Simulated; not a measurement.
# Ti2Cl2O2, PBE: a self-consistent calculation at fixed positions

Program: an electronic-structure code (development build), plane waves with its own PAW datasets. The cell is disordered. It was generated, and needn't be a real material.

## Input

Lengths are in Å, energies in eV and positions fractional. Keys for the starting density, mixing and convergence are left out.

```yaml
crystal:
  lattice:
    - [4.065163, -0.563899, 0.535405]
    - [0.176784, 5.841785, -1.051375]
    - [-0.590957, 0.371193, 4.45317]
  atoms:
    - { symbol: Ti, position: [0.802334, 0.698073, 0.446594] }
    - { symbol: Ti, position: [0.33614, 0.888488, 0.972172] }
    - { symbol: Cl, position: [0.890739, 0.163479, 0.260951] }
    - { symbol: Cl, position: [0.131131, 0.404381, 0.877087] }
    - { symbol: O, position: [0.621792, 0.255097, 0.76152] }
    - { symbol: O, position: [0.434837, 0.321932, 0.24959] }
kpoints:
  mp_grid: { grid: [5, 3, 4], shift: [0.0, 0.5, 0.5] }
magnetization:
  spin_polarized: false
scf:
  occupations: { method: fermi_dirac }
  lower_state_search: "off"
hamiltonian:
  pseudopotentials: { kind: paw }
  xc: pbe
basis:
  ecutwfc: 420
```

## Result

- Free energy: -8283.3691 eV per cell, -1380.5615 eV per atom (its zero depends on the PAW datasets)
- Energy extrapolated to zero smearing: -8283.2089 eV per cell
- Valence electrons: 50
- k-points at the start of the run: 30
- Spin: not polarised

Electrons near each atom are the smooth valence density's integral over a sphere (radii in Å: Ti 1.40, Cl 1.28, O 0.95). The spheres may overlap, only waves up to 11 Å⁻¹ are summed, and the values aren't ionic charges.

| Atom | Electrons |
|---|---|
| Ti 1 | 10.30 |
| Ti 2 | 10.34 |
| Cl 3 | 6.13 |
| Cl 4 | 6.07 |
| O 5 | 5.31 |
| O 6 | 5.35 |

Long-wave Fourier components of the smooth valence density, as its integral over the cell times exp(-iG·r), in electrons:

| h k l | d, Å | Re | Im |
|---|---|---|---|
| 0 1 0 | 5.860 | 0.16 | -2.65 |
| 0 0 1 | 4.484 | 3.99 | -2.93 |
| 1 0 0 | 4.104 | -3.21 | 1.79 |
| 0 1 -1 | 3.747 | 5.81 | -3.10 |
| 1 -1 0 | 3.587 | -2.02 | -5.85 |
| 0 1 1 | 3.401 | 5.89 | -4.36 |
| 1 1 0 | 3.174 | -2.88 | 0.02 |
| 1 0 -1 | 3.066 | -7.11 | -12.7 |
| 1 0 1 | 2.990 | -2.08 | -15.5 |
| 0 2 0 | 2.930 | -11.8 | 6.46 |
| 1 -1 1 | 2.857 | -11.8 | -5.36 |
| 1 -1 -1 | 2.749 | -12.1 | 12.0 |
| 1 1 -1 | 2.686 | 4.37 | -6.01 |
| 0 2 -1 | 2.574 | 10.0 | 9.52 |

This state isn't known to be the ground state.
